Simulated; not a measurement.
# S8Zn2In4Cr, a composed functional: a self-consistent calculation at fixed positions

Program: an electronic-structure code (development build), plane waves with its own PAW datasets. The cell is a crystal's, with a point defect. It was generated, and needn't be a real material.

## Input

Lengths are in Å, energies in eV and positions fractional. Keys for the starting density, mixing and convergence are left out.

```yaml
crystal:
  lattice:
    - [3.639309, 0.081428, -0.068064]
    - [-1.749136, 3.355627, 0.129932]
    - [-2.230855, 1.798634, 25.799713]
  atoms:
    - { symbol: S, position: [0.077714, 0.931005, 0.244024] }
    - { symbol: S, position: [0.7104, 0.287537, 0.130945] }
    - { symbol: Zn, position: [0.475878, 0.480078, 0.525834] }
    - { symbol: S, position: [0.915709, 0.081654, 0.738643] }
    - { symbol: S, position: [0.533138, 0.461313, 0.628566] }
    - { symbol: S, position: [0.626053, 0.362614, 0.878873] }
    - { symbol: In, position: [0.117126, 0.913248, 0.337112] }
    - { symbol: In, position: [0.232874, 0.804755, 0.68278] }
    - { symbol: S, position: [0.144453, 0.823087, 0.495296] }
    - { symbol: In, position: [0.966527, 0.069486, 0.842148] }
    - { symbol: In, position: [0.414055, 0.626192, 0.182464] }
    - { symbol: S, position: [0.463233, 0.547401, 0.37558] }
    - { symbol: S, position: [0.999162, 0.987645, 0.000787] }
    - { symbol: Zn, position: [0.673121, 0.321301, 0.030938] }
    - { symbol: Cr, position: [0.329107, 0.717398, 0.939563] }
kpoints:
  mp_grid: { grid: [6, 5, 1], shift: [0.5, 0.5, 0.0] }
magnetization:
  spin_polarized: false
scf:
  occupations: { method: fermi_dirac, width: 0.0138 }
  lower_state_search: "off"
hamiltonian:
  pseudopotentials: { kind: paw }
  xc: { exchange: r2scan, correlation: pbesol }
basis:
  ecutwfc: 500
```

## Result

- Free energy: -39805.0272 eV per cell, -2653.6685 eV per atom (its zero depends on the PAW datasets)
- Energy extrapolated to zero smearing: -39805.0238 eV per cell
- Valence electrons: 138
- k-points at the start of the run: 15
- Spin: not polarised

Electrons near each atom are the smooth valence density's integral over a sphere (radii in Å: S 1.32, Zn 1.40, In 1.40, Cr 1.40). The spheres may overlap, only waves up to 11 Å⁻¹ are summed, and the values aren't ionic charges.

| Atom | Electrons |
|---|---|
| S 1 | 5.45 |
| S 2 | 5.44 |
| Zn 3 | 11.35 |
| S 4 | 5.41 |
| S 5 | 5.38 |
| S 6 | 5.70 |
| In 7 | 11.67 |
| In 8 | 11.40 |
| S 9 | 5.45 |
| In 10 | 11.67 |
| In 11 | 11.39 |
| S 12 | 5.49 |
| S 13 | 5.54 |
| Zn 14 | 11.33 |
| Cr 15 | 13.06 |

Long-wave Fourier components of the smooth valence density, as its integral over the cell times exp(-iG·r), in electrons:

| h k l | d, Å | Re | Im |
|---|---|---|---|
| 0 0 1 | 25.690 | 13.0 | 4.23 |
| 0 0 2 | 12.845 | 4.28 | 4.01 |
| 0 0 3 | 8.563 | 5.56 | 12.1 |
| 0 0 4 | 6.422 | 0.29 | 7.86 |
| 0 0 5 | 5.138 | -7.69 | 9.32 |
| 0 0 6 | 4.282 | 37.3 | -25.7 |
| 0 0 7 | 3.670 | -9.24 | 1.54 |
| 0 1 1 | 3.394 | 7.42 | -3.53 |
| 0 1 0 | 3.378 | -1.87 | 12.8 |
| 0 1 2 | 3.351 | -21.8 | 9.04 |
| 0 1 -1 | 3.307 | 0.54 | -14.2 |
| 1 0 0 | 3.261 | -8.24 | -15.4 |
| 0 1 3 | 3.256 | -1.99 | 2.24 |
| 1 0 -1 | 3.255 | 2.17 | 6.92 |

This state isn't known to be the ground state.
